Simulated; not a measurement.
# Pb8Lu4, PBE: a self-consistent calculation at fixed positions

Program: an electronic-structure code (development build), plane waves with its own PAW datasets. The cell is a known structure type with other elements put in, then strained and with its atoms displaced. It was generated, and needn't be a real material.

## Input

Lengths are in Å, energies in eV and positions fractional. Keys for the starting density, mixing and convergence are left out.

```yaml
crystal:
  lattice:
    - [6.333383, 0.00503, -0.013323]
    - [-3.162335, 5.488108, 0.003039]
    - [-0.021525, -0.006758, 10.263426]
  atoms:
    - { symbol: Pb, position: [0.811155, 0.623148, 0.227111] }
    - { symbol: Pb, position: [0.16625, 0.813799, 0.762046] }
    - { symbol: Pb, position: [0.366462, 0.195965, 0.248788] }
    - { symbol: Pb, position: [0.14121, 0.304671, 0.753114] }
    - { symbol: Pb, position: [0.934281, 0.25203, 0.22851] }
    - { symbol: Pb, position: [0.67196, 0.849067, 0.745256] }
    - { symbol: Lu, position: [0.306851, 0.634501, 0.084732] }
    - { symbol: Lu, position: [0.737506, 0.411378, 0.550862] }
    - { symbol: Lu, position: [0.330253, 0.693492, 0.434676] }
    - { symbol: Lu, position: [0.663154, 0.323716, 0.927025] }
    - { symbol: Pb, position: [0.975174, 0.951955, 0.981885] }
    - { symbol: Pb, position: [0.046795, 0.990403, 0.488561] }
kpoints:
  mp_grid: { grid: [4, 4, 2], shift: [0.0, 0.0, 0.0] }
magnetization:
  spin_polarized: false
scf:
  occupations: { method: fermi_dirac }
  lower_state_search: "off"
hamiltonian:
  pseudopotentials: { kind: paw }
  xc: pbe
basis:
  ecutwfc: 420
```

## Result

- Free energy: -154178.1911 eV per cell, -12848.1826 eV per atom (its zero depends on the PAW datasets)
- Energy extrapolated to zero smearing: -154178.0300 eV per cell
- Valence electrons: 212
- k-points at the start of the run: 20
- Spin: not polarised

Electrons near each atom are the smooth valence density's integral over a sphere (radii in Å: Pb 1.40, Lu 1.40). The spheres may overlap, only waves up to 11 Å⁻¹ are summed, and the values aren't ionic charges.

| Atom | Electrons |
|---|---|
| Pb 1 | 12.18 |
| Pb 2 | 12.14 |
| Pb 3 | 12.16 |
| Pb 4 | 12.11 |
| Pb 5 | 12.21 |
| Pb 6 | 12.12 |
| Lu 7 | 22.76 |
| Lu 8 | 22.68 |
| Lu 9 | 22.68 |
| Lu 10 | 22.66 |
| Pb 11 | 12.14 |
| Pb 12 | 12.08 |

Long-wave Fourier components of the smooth valence density, as its integral over the cell times exp(-iG·r), in electrons:

| h k l | d, Å | Re | Im |
|---|---|---|---|
| 0 0 1 | 10.263 | 1.97 | -2.85 |
| 0 1 0 | 5.491 | -25.4 | 4.66 |
| 1 0 0 | 5.490 | 5.58 | -2.67 |
| 1 -1 0 | 5.482 | -15.1 | -6.88 |
| 0 0 2 | 5.132 | 11.6 | 0.40 |
| 1 0 -1 | 4.850 | 15.6 | -1.77 |
| 0 1 -1 | 4.844 | -3.91 | -20.1 |
| 1 -1 -1 | 4.842 | -6.41 | 2.35 |
| 0 1 1 | 4.839 | 7.21 | 3.06 |
| 1 0 1 | 4.832 | -20.5 | 5.08 |
| 1 -1 1 | 4.830 | 12.9 | 6.50 |
| 1 0 -2 | 3.757 | -10.6 | 12.5 |
| 1 -1 -2 | 3.752 | -24.8 | -8.76 |
| 0 1 -2 | 3.752 | -18.8 | -6.38 |

This state isn't known to be the ground state.
